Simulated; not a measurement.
# Se4FeCu2, PBE: a self-consistent calculation at fixed positions

Program: an electronic-structure code (development build), plane waves with its own PAW datasets. The cell is disordered. It was generated, and needn't be a real material.

## Input

Lengths are in Å, energies in eV and positions fractional. Keys for the starting density, mixing and convergence are left out.

```yaml
crystal:
  lattice:
    - [5.554633, 0.765405, -0.459721]
    - [0.254906, 4.787183, 0.247143]
    - [0.861672, 0.492874, 5.793966]
  atoms:
    - { symbol: Se, position: [0.214759, 0.310265, 0.291068] }
    - { symbol: Se, position: [0.42097, 0.816652, 0.104766] }
    - { symbol: Se, position: [0.942331, 0.785451, 0.04577] }
    - { symbol: Se, position: [0.736789, 0.303931, 0.205276] }
    - { symbol: Fe, position: [0.850021, 0.670664, 0.530085] }
    - { symbol: Cu, position: [0.625401, 0.190616, 0.753744] }
    - { symbol: Cu, position: [0.33045, 0.757033, 0.606754] }
kpoints:
  mp_grid: { grid: [3, 4, 3], shift: [0.0, 0.5, 0.0] }
magnetization:
  spin_polarized: false
scf:
  occupations: { method: fermi_dirac }
  lower_state_search: "off"
hamiltonian:
  pseudopotentials: { kind: paw }
  xc: pbe
basis:
  ecutwfc: 420
```

## Result

- Free energy: -39600.5035 eV per cell, -5657.2148 eV per atom (its zero depends on the PAW datasets)
- Energy extrapolated to zero smearing: -39600.3215 eV per cell
- Valence electrons: 118
- k-points at the start of the run: 18
- Spin: not polarised

Electrons near each atom are the smooth valence density's integral over a sphere (radii in Å: Se 1.40, Fe 1.40, Cu 1.40). The spheres may overlap, only waves up to 11 Å⁻¹ are summed, and the values aren't ionic charges.

| Atom | Electrons |
|---|---|
| Se 1 | 14.77 |
| Se 2 | 14.76 |
| Se 3 | 14.77 |
| Se 4 | 14.75 |
| Fe 5 | 14.93 |
| Cu 6 | 18.03 |
| Cu 7 | 18.02 |

Long-wave Fourier components of the smooth valence density, as its integral over the cell times exp(-iG·r), in electrons:

| h k l | d, Å | Re | Im |
|---|---|---|---|
| 0 0 1 | 5.811 | -2.39 | -8.88 |
| 1 0 0 | 5.523 | -9.59 | 7.21 |
| 0 1 0 | 4.678 | -0.70 | 13.3 |
| 1 0 1 | 4.109 | -7.06 | -5.96 |
| 1 1 0 | 3.925 | 6.33 | 6.63 |
| 1 0 -1 | 3.905 | 6.72 | 20.1 |
| 0 1 1 | 3.902 | 3.10 | 5.99 |
| 1 1 1 | 3.498 | -7.27 | 18.1 |
| 0 1 -1 | 3.431 | 20.2 | -13.0 |
| 1 -1 0 | 3.296 | -26.0 | -10.8 |
| 1 1 -1 | 3.053 | 19.9 | -6.33 |
| 1 -1 -1 | 2.946 | -7.65 | 14.7 |
| 0 0 2 | 2.906 | -7.16 | -33.8 |
| 1 -1 1 | 2.794 | 5.66 | -16.9 |

This state isn't known to be the ground state.
